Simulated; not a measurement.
# Mg2Bi2Lu, PBE: a self-consistent calculation at fixed positions

Program: an electronic-structure code (development build), plane waves with its own PAW datasets. The cell is a known structure type with other elements put in, then strained and with its atoms displaced. It was generated, and needn't be a real material.

## Input

Lengths are in Å, energies in eV and positions fractional. Keys for the starting density, mixing and convergence are left out.

```yaml
crystal:
  lattice:
    - [2.333776, 4.087386, 0.008831]
    - [-2.396226, 4.123442, 0.008921]
    - [-0.000148, 0.016641, 7.603133]
  atoms:
    - { symbol: Mg, position: [0.30485, 0.326015, 0.646785] }
    - { symbol: Mg, position: [0.704301, 0.602317, 0.378267] }
    - { symbol: Bi, position: [0.306943, 0.352489, 0.222319] }
    - { symbol: Bi, position: [0.700438, 0.655741, 0.741166] }
    - { symbol: Lu, position: [0.002941, 0.961274, 0.984229] }
kpoints:
  mp_grid: { grid: [5, 4, 3], shift: [0.5, 0.0, 0.0] }
magnetization:
  spin_polarized: false
scf:
  occupations: { method: fermi_dirac }
  lower_state_search: "off"
hamiltonian:
  pseudopotentials: { kind: paw }
  xc: pbe
basis:
  ecutwfc: 420
```

## Result

- Free energy: -43374.0132 eV per cell, -8674.8026 eV per atom (its zero depends on the PAW datasets)
- Energy extrapolated to zero smearing: -43373.9749 eV per cell
- Valence electrons: 75
- k-points at the start of the run: 31
- Spin: not polarised

Electrons near each atom are the smooth valence density's integral over a sphere (radii in Å: Mg 1.40, Bi 1.40, Lu 1.40). The spheres may overlap, only waves up to 11 Å⁻¹ are summed, and the values aren't ionic charges.

| Atom | Electrons |
|---|---|
| Mg 1 | 8.98 |
| Mg 2 | 8.91 |
| Bi 3 | 13.02 |
| Bi 4 | 13.10 |
| Lu 5 | 22.71 |

Long-wave Fourier components of the smooth valence density, as its integral over the cell times exp(-iG·r), in electrons:

| h k l | d, Å | Re | Im |
|---|---|---|---|
| 0 0 1 | 7.603 | 12.4 | 3.43 |
| 0 1 0 | 4.125 | -2.91 | 2.81 |
| 1 1 0 | 4.105 | -0.95 | 3.43 |
| 1 0 0 | 4.072 | 8.07 | -0.09 |
| 0 0 2 | 3.801 | -2.11 | -0.41 |
| 0 1 1 | 3.629 | 16.8 | 7.15 |
| 0 1 -1 | 3.623 | 31.2 | 0.00 |
| 1 1 1 | 3.619 | 28.2 | 6.46 |
| 1 1 -1 | 3.606 | 17.2 | 9.08 |
| 1 0 1 | 3.592 | 14.4 | -1.65 |
| 1 0 -1 | 3.586 | 28.2 | -4.99 |
| 0 1 2 | 2.799 | 12.4 | 7.83 |
| 1 1 2 | 2.795 | 36.9 | 8.97 |
| 0 1 -2 | 2.793 | 36.3 | 2.55 |

This state isn't known to be the ground state.
